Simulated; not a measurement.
# Cr2N2, PBE +U: a self-consistent calculation at fixed positions

Program: an electronic-structure code (development build), plane waves with its own PAW datasets. The cell is a known structure type with other elements put in, at an estimated volume. It was generated, and needn't be a real material.

## Input

Lengths are in Å, energies in eV and positions fractional. Keys for the starting density, mixing and convergence are left out.

```yaml
crystal:
  lattice:
    - [4.12357433, 2.06178717, 2.06178717]
    - [2.06178717, 4.12357433, 2.06178717]
    - [2.06178717, 2.06178717, 4.12357433]
  atoms:
    - { symbol: Cr, position: [0.0, 0.0, 0.0], spin: 3.0 }
    - { symbol: Cr, position: [0.5, 0.5, 0.5], spin: -3.0 }
    - { symbol: "N", position: [0.25, 0.25, 0.25] }
    - { symbol: "N", position: [0.75, 0.75, 0.75] }
kpoints:
  mp_grid: { grid: [7, 7, 7], shift: [0.0, 0.0, 0.0] }
magnetization:
  spin_polarized: true
scf:
  occupations: { method: gaussian, width: 0.0124 }
hamiltonian:
  pseudopotentials: { kind: paw }
  xc: pbe
  hubbard:
    projectors: all-electron-ortho-atomic
    sites: [{ species: Cr, l: d, u_eff: 4.77 }]
basis:
  ecutwfc: 420
```

## Result

- Free energy: -7519.0899 eV per cell, -1879.7725 eV per atom (its zero depends on the PAW datasets)
- Energy extrapolated to zero smearing: -7519.0899 eV per cell
- Valence electrons: 38
- k-points at the start of the run: 44
- Spin: collinear
- Total spin moment of the cell: about 0.0 μB

Electrons near each atom are the smooth valence density's integral over a sphere (radii in Å: Cr 1.40, N 1.02). The spheres may overlap, only waves up to 11 Å⁻¹ are summed, and the values aren't ionic charges. The spin moments are the program's own, from other spheres that don't overlap.

| Atom | Electrons | Spin moment, μB |
|---|---|---|
| Cr 1 | 14.08 | 2.53 |
| Cr 2 | 14.08 | -2.53 |
| N 3 | 5.11 | 0.00 |
| N 4 | 5.11 | 0.00 |

Long-wave Fourier components of the smooth valence density, as its integral over the cell times exp(-iG·r), in electrons:

| h k l | d, Å | Re | Im |
|---|---|---|---|
| 2 2 2 | 2.381 | 10.2 | 0.00 |
| 0 1 1 | 2.381 | 10.2 | 0.00 |
| 1 0 1 | 2.381 | 10.2 | 0.00 |
| 1 1 0 | 2.381 | 10.2 | 0.00 |
| 1 1 2 | 2.062 | 18.1 | 0.00 |
| 1 2 1 | 2.062 | 18.1 | 0.00 |
| 2 1 1 | 2.062 | 18.1 | 0.00 |
| 2 3 3 | 1.458 | 10.5 | 0.00 |
| 3 2 3 | 1.458 | 10.5 | 0.00 |
| 3 3 2 | 1.458 | 10.5 | 0.00 |
| 0 1 -1 | 1.458 | 10.4 | 0.00 |
| 1 0 -1 | 1.458 | 10.4 | 0.00 |
| 1 -1 0 | 1.458 | 10.4 | 0.00 |
| 3 3 4 | 1.243 | 5.14 | 0.00 |

This state isn't known to be the ground state.
